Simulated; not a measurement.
# Cd2Sb2Ho, r2SCANh: a self-consistent calculation at fixed positions

Program: an electronic-structure code (development build), plane waves with its own PAW datasets. The cell is a known structure type with other elements put in, at an estimated volume. It was generated, and needn't be a real material.

## Input

Lengths are in Å, energies in eV and positions fractional. Keys for the starting density, mixing and convergence are left out.

```yaml
crystal:
  lattice:
    - [2.308576, 3.998569, 0.0]
    - [-2.308576, 3.998569, 0.0]
    - [0.0, 0.0, 7.544956]
  atoms:
    - { symbol: Cd, position: [0.3333, 0.3334, 0.6297], spin: 0.0 }
    - { symbol: Cd, position: [0.6667, 0.6666, 0.3703], spin: 0.0 }
    - { symbol: Sb, position: [0.3333, 0.3334, 0.2387], spin: 0.0 }
    - { symbol: Sb, position: [0.6667, 0.6666, 0.7613], spin: 0.0 }
    - { symbol: Ho, position: [0.0, 0.0, 0.0], spin: 4.0 }
kpoints:
  mp_grid: { grid: [3, 3, 1], shift: [0, 0, 0] }
magnetization:
  spin_polarized: true
scf:
  occupations: { method: gaussian, width: 0.2012 }
hamiltonian:
  pseudopotentials: { kind: paw }
  xc: r2scanh
basis:
  ecutwfc: 500
```

## Result

The hybrid ran on the mesh above. Its free energy and density were then corrected to a 5×5×3 mesh, by adding the change that an r2SCAN run showed between the two meshes.

- Free energy: -40867.2296 eV per cell, -8173.4459 eV per atom (its zero depends on the PAW datasets)
- Valence electrons: 91
- Spin: collinear
- Total spin moment of the cell: about 3.4 μB

Electrons near each atom are the smooth valence density's integral over a sphere (radii in Å: Cd 1.40, Sb 1.40, Ho 1.40). The spheres may overlap, only waves up to 11 Å⁻¹ are summed, and the values aren't ionic charges. The spin moments are the program's own, from other spheres that don't overlap.

| Atom | Electrons | Spin moment, μB |
|---|---|---|
| Cd 1 | 18.75 | 0.03 |
| Cd 2 | 18.75 | 0.03 |
| Sb 3 | 13.28 | 0.01 |
| Sb 4 | 13.28 | 0.01 |
| Ho 5 | 18.84 | 3.42 |

Long-wave Fourier components of the smooth valence density, as its integral over the cell times exp(-iG·r), in electrons:

| h k l | d, Å | Re | Im |
|---|---|---|---|
| 0 0 1 | 7.545 | -4.37 | 0.00 |
| 0 1 0 | 3.999 | -10.8 | 0.00 |
| 1 0 0 | 3.999 | -10.7 | 0.00 |
| 1 1 0 | 3.999 | -10.7 | 0.00 |
| 0 0 2 | 3.772 | -7.27 | 0.00 |
| 0 1 1 | 3.533 | 25.6 | 0.00 |
| 0 1 -1 | 3.533 | 23.2 | 0.00 |
| 1 0 1 | 3.533 | 25.6 | 0.00 |
| 1 0 -1 | 3.533 | 23.1 | 0.00 |
| 1 1 1 | 3.533 | 23.1 | 0.00 |
| 1 1 -1 | 3.533 | 25.6 | 0.00 |
| 0 1 2 | 2.744 | -2.19 | 0.00 |
| 0 1 -2 | 2.744 | 45.5 | 0.00 |
| 1 0 2 | 2.744 | -2.20 | 0.00 |

This state isn't known to be the ground state. A hybrid can settle in a wrong state on a partly filled d or f shell, so these values are doubtful.
